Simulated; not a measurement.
# Mn2K2P2, a composed functional: a self-consistent calculation at fixed positions

Program: an electronic-structure code (development build), plane waves with its own PAW datasets. The cell is a slab in vacuum. It was generated, and needn't be a real material.

## Input

Lengths are in Å, energies in eV and positions fractional. Keys for the starting density, mixing and convergence are left out.

```yaml
crystal:
  lattice:
    - [4.151388, 0.0, 0.0]
    - [-0.32112, -7.855042, 0.0]
    - [0.0, 0.0, 19.35066503]
  atoms:
    - { symbol: Mn, position: [0.054048, 0.019423, 0.54690586], spin: 4.5 }
    - { symbol: Mn, position: [0.548944, 0.987943, 0.4630242], spin: -4.5 }
    - { symbol: K, position: [0.491996, 0.645044, 0.56073861] }
    - { symbol: K, position: [0.990931, 0.343481, 0.44143635] }
    - { symbol: P, position: [0.484197, 0.170405, 0.54978336] }
    - { symbol: P, position: [0.957343, 0.849802, 0.43926139] }
kpoints:
  mp_grid: { grid: [4, 3, 1], shift: [0.0, 0.5, 0.0] }
magnetization:
  spin_polarized: true
scf:
  occupations: { method: fermi_dirac, width: 0.0107 }
hamiltonian:
  pseudopotentials: { kind: paw }
  xc: { exchange: r2scan, correlation: pbe }
efield:
  axis: 3
  dipole_correction: true
  amplitude: -0.133
basis:
  ecutwfc: 500
```

## Result

- Free energy: -12410.8909 eV per cell, -2068.4818 eV per atom (its zero depends on the PAW datasets)
- Energy extrapolated to zero smearing: -12410.8909 eV per cell
- Valence electrons: 58
- k-points at the start of the run: 7
- Spin: collinear
- Total spin moment of the cell: about 0.0 μB

Electrons near each atom are the smooth valence density's integral over a sphere (radii in Å: Mn 1.40, K 1.40, P 1.39). The spheres may overlap, only waves up to 11 Å⁻¹ are summed, and the values aren't ionic charges. The spin moments are the program's own, from other spheres that don't overlap.

| Atom | Electrons | Spin moment, μB |
|---|---|---|
| Mn 1 | 14.42 | 3.53 |
| Mn 2 | 14.62 | -3.46 |
| K 3 | 7.82 | 0.00 |
| K 4 | 7.84 | -0.01 |
| P 5 | 4.88 | -0.01 |
| P 6 | 4.68 | 0.00 |

Long-wave Fourier components of the smooth valence density, as its integral over the cell times exp(-iG·r), in electrons:

| h k l | d, Å | Re | Im |
|---|---|---|---|
| 0 0 1 | 19.351 | -54.3 | 0.69 |
| 0 0 2 | 9.675 | 44.1 | -1.24 |
| 0 1 0 | 7.855 | 23.7 | -1.30 |
| 0 1 1 | 7.278 | -23.8 | 1.58 |
| 0 1 -1 | 7.278 | -21.7 | 1.03 |
| 0 0 3 | 6.450 | -30.0 | 1.52 |
| 0 1 2 | 6.098 | 22.1 | -1.82 |
| 0 1 -2 | 6.098 | 18.1 | -0.80 |
| 0 1 3 | 4.985 | -19.1 | 1.89 |
| 0 1 -3 | 4.985 | -13.5 | 0.57 |
| 0 0 4 | 4.838 | 15.0 | -1.44 |
| 1 0 0 | 4.148 | -0.26 | 0.21 |
| 0 1 4 | 4.119 | 15.0 | -1.68 |
| 0 1 -4 | 4.119 | 8.74 | -0.37 |

This state isn't known to be the ground state.
